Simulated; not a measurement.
# F6FeNb, r2SCAN +U with spin-orbit coupling: a self-consistent calculation at fixed positions

Program: an electronic-structure code (development build), plane waves with its own PAW datasets. The cell is strained, with displaced atoms. It was generated, and needn't be a real material.

## Input

Lengths are in Å, energies in eV and positions fractional. Keys for the starting density, mixing and convergence are left out.

```yaml
crystal:
  lattice:
    - [5.355178, 0.000391, -0.070993]
    - [-2.677251, 4.69656, 0.005914]
    - [-2.738915, 1.535827, 4.767206]
  atoms:
    - { symbol: F, position: [0.346372, 0.243464, 0.261711] }
    - { symbol: F, position: [0.748797, 0.830878, 0.268458] }
    - { symbol: F, position: [0.161353, 0.659927, 0.255724] }
    - { symbol: F, position: [0.660698, 0.74848, 0.743638] }
    - { symbol: F, position: [0.255913, 0.163172, 0.750165] }
    - { symbol: F, position: [0.832553, 0.34502, 0.737641] }
    - { symbol: Fe, position: [0.010964, 0.011057, 0.003005], spin: 4, spin_axis: [-0.4798, 0.26904, 0.83511] }
    - { symbol: Nb, position: [0.504334, 0.502641, 0.49196], spin: -1, spin_axis: [-0.4798, 0.26904, 0.83511] }
kpoints:
  mp_grid: { grid: [4, 4, 4], shift: [0.0, 0.0, 0.0] }
magnetization:
  noncollinear: true
  spin_orbit: true
scf:
  occupations: { method: gaussian, width: 0.052 }
hamiltonian:
  pseudopotentials: { kind: paw_fr }
  xc: r2scan
  hubbard:
    projectors: all-electron-ortho-atomic
    sites: [{ species: Nb, l: d, u_eff: 2.08 }]
total_charge: -1
basis:
  ecutwfc: 500
```

## Result

- Free energy: -13898.9046 eV per cell, -1737.3631 eV per atom (its zero depends on the PAW datasets)
- Energy extrapolated to zero smearing: -13898.9046 eV per cell
- Valence electrons: 72
- k-points at the start of the run: 64
- Spin: spinor wavefunctions
- Total spin moment of the cell: about (-1.0, 0.5, 1.7) μB

Electrons near each atom are the smooth valence density's integral over a sphere (radii in Å: F 0.96, Fe 1.40, Nb 1.40). The spheres may overlap, only waves up to 11 Å⁻¹ are summed, and the values aren't ionic charges. The spin moments are the program's own, under a smooth weight round each atom that overlaps its neighbours', so an atom can show some of a neighbour's spin and they needn't add up to the total.

| Atom | Electrons | Spin moment (x, y, z), μB |
|---|---|---|
| F 1 | 6.84 | -0.01, 0.01, 0.02 |
| F 2 | 6.83 | 0.01, -0.01, -0.02 |
| F 3 | 6.82 | -0.02, 0.01, 0.03 |
| F 4 | 6.81 | 0.01, 0.00, -0.01 |
| F 5 | 6.80 | -0.03, 0.02, 0.05 |
| F 6 | 6.84 | -0.01, 0.00, 0.01 |
| Fe 7 | 15.53 | -1.64, 0.92, 2.86 |
| Nb 8 | 12.13 | 0.58, -0.32, -1.01 |

Eigenvalues of the Hubbard occupation matrices (spin and orbital together):

- Nb 8 4d: 0.11 0.12 0.13 0.16 0.21 0.21 0.22 0.23 0.93 0.93

Long-wave Fourier components of the smooth valence density, as its integral over the cell times exp(-iG·r), in electrons:

| h k l | d, Å | Re | Im |
|---|---|---|---|
| 0 0 1 | 4.740 | 1.81 | -0.66 |
| 0 1 0 | 4.476 | 3.67 | -0.52 |
| 1 -1 -1 | 4.443 | 3.59 | 0.38 |
| 1 0 0 | 4.383 | 3.27 | -0.39 |
| 1 0 -1 | 3.945 | 29.8 | -1.90 |
| 0 1 1 | 3.896 | 29.6 | -1.28 |
| 1 -1 0 | 3.863 | 29.4 | -1.34 |
| 0 1 -1 | 2.852 | 9.95 | -0.99 |
| 1 -1 -2 | 2.847 | 10.1 | -0.94 |
| 1 0 1 | 2.786 | 9.80 | -1.64 |
| 1 -2 -1 | 2.703 | 3.48 | 0.95 |
| 1 1 0 | 2.703 | 3.30 | -1.81 |
| 2 -1 -1 | 2.677 | 3.87 | -1.67 |
| 1 0 -2 | 2.458 | 4.49 | 0.72 |

This state isn't known to be the ground state.
